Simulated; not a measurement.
# Ir5Hf2B8, r2SCAN: a self-consistent calculation at fixed positions

Program: an electronic-structure code (development build), plane waves with its own PAW datasets. The cell is a crystal's, with a point defect. It was generated, and needn't be a real material.

## Input

Lengths are in Å, energies in eV and positions fractional. Keys for the starting density, mixing and convergence are left out.

```yaml
crystal:
  lattice:
    - [7.36604, 0.006706, 0.011439]
    - [-3.677213, 6.346995, -0.005967]
    - [0.005285, -0.000132, 3.399667]
  atoms:
    - { symbol: Ir, position: [0.088361, 0.335557, 0.239578] }
    - { symbol: Ir, position: [0.742853, 0.072945, 0.754389] }
    - { symbol: Ir, position: [0.659427, 0.72782, 0.258878] }
    - { symbol: Ir, position: [0.930388, 0.668699, 0.728517] }
    - { symbol: Ir, position: [0.331056, 0.26075, 0.74184] }
    - { symbol: Hf, position: [0.332268, 0.67274, 0.732061] }
    - { symbol: Hf, position: [0.67056, 0.326866, 0.218195] }
    - { symbol: B, position: [0.006136, 0.00328, 0.019786] }
    - { symbol: B, position: [0.005843, 0.006888, 0.488343] }
    - { symbol: B, position: [0.400576, 0.433853, 0.23804] }
    - { symbol: B, position: [0.962705, 0.407743, 0.736413] }
    - { symbol: B, position: [0.56094, 0.953517, 0.239045] }
    - { symbol: B, position: [0.604143, 0.557221, 0.746316] }
    - { symbol: B, position: [0.044905, 0.597723, 0.261634] }
    - { symbol: B, position: [0.43229, 0.041759, 0.753811] }
kpoints:
  mp_grid: { grid: [3, 3, 5], shift: [0.5, 0.5, 0.5] }
magnetization:
  spin_polarized: false
scf:
  occupations: { method: fermi_dirac, width: 0.0413 }
  lower_state_search: "off"
hamiltonian:
  pseudopotentials: { kind: paw }
  xc: r2scan
basis:
  ecutwfc: 500
```

## Result

- Free energy: -92465.6368 eV per cell, -6164.3758 eV per atom (its zero depends on the PAW datasets)
- Energy extrapolated to zero smearing: -92465.6202 eV per cell
- Valence electrons: 161
- k-points at the start of the run: 23
- Spin: not polarised

Electrons near each atom are the smooth valence density's integral over a sphere (radii in Å: Ir 1.40, Hf 1.40, B 1.15). The spheres may overlap, only waves up to 11 Å⁻¹ are summed, and the values aren't ionic charges.

| Atom | Electrons |
|---|---|
| Ir 1 | 16.82 |
| Ir 2 | 16.70 |
| Ir 3 | 16.83 |
| Ir 4 | 16.68 |
| Ir 5 | 16.79 |
| Hf 6 | 24.34 |
| Hf 7 | 24.36 |
| B 8 | 3.20 |
| B 9 | 3.24 |
| B 10 | 3.78 |
| B 11 | 3.54 |
| B 12 | 3.34 |
| B 13 | 3.66 |
| B 14 | 3.40 |
| B 15 | 2.95 |

Long-wave Fourier components of the smooth valence density, as its integral over the cell times exp(-iG·r), in electrons:

| h k l | d, Å | Re | Im |
|---|---|---|---|
| 1 0 0 | 6.377 | -11.4 | 12.7 |
| 1 -1 0 | 6.367 | -5.41 | 12.9 |
| 0 1 0 | 6.350 | -25.4 | -6.64 |
| 2 -1 0 | 3.683 | 19.4 | -8.34 |
| 1 1 0 | 3.673 | 4.64 | 10.3 |
| 1 -2 0 | 3.668 | 16.9 | 6.95 |
| 0 0 1 | 3.400 | -0.08 | 10.9 |
| 2 0 0 | 3.188 | -19.5 | -2.86 |
| 2 -2 0 | 3.183 | -19.0 | -7.12 |
| 0 2 0 | 3.175 | -36.1 | -9.58 |
| 1 0 1 | 3.003 | 25.1 | 3.96 |
| 1 -1 1 | 3.002 | -9.52 | -8.25 |
| 0 1 -1 | 2.997 | 22.3 | -16.1 |
| 0 1 1 | 2.997 | -21.8 | 2.59 |

This state isn't known to be the ground state.
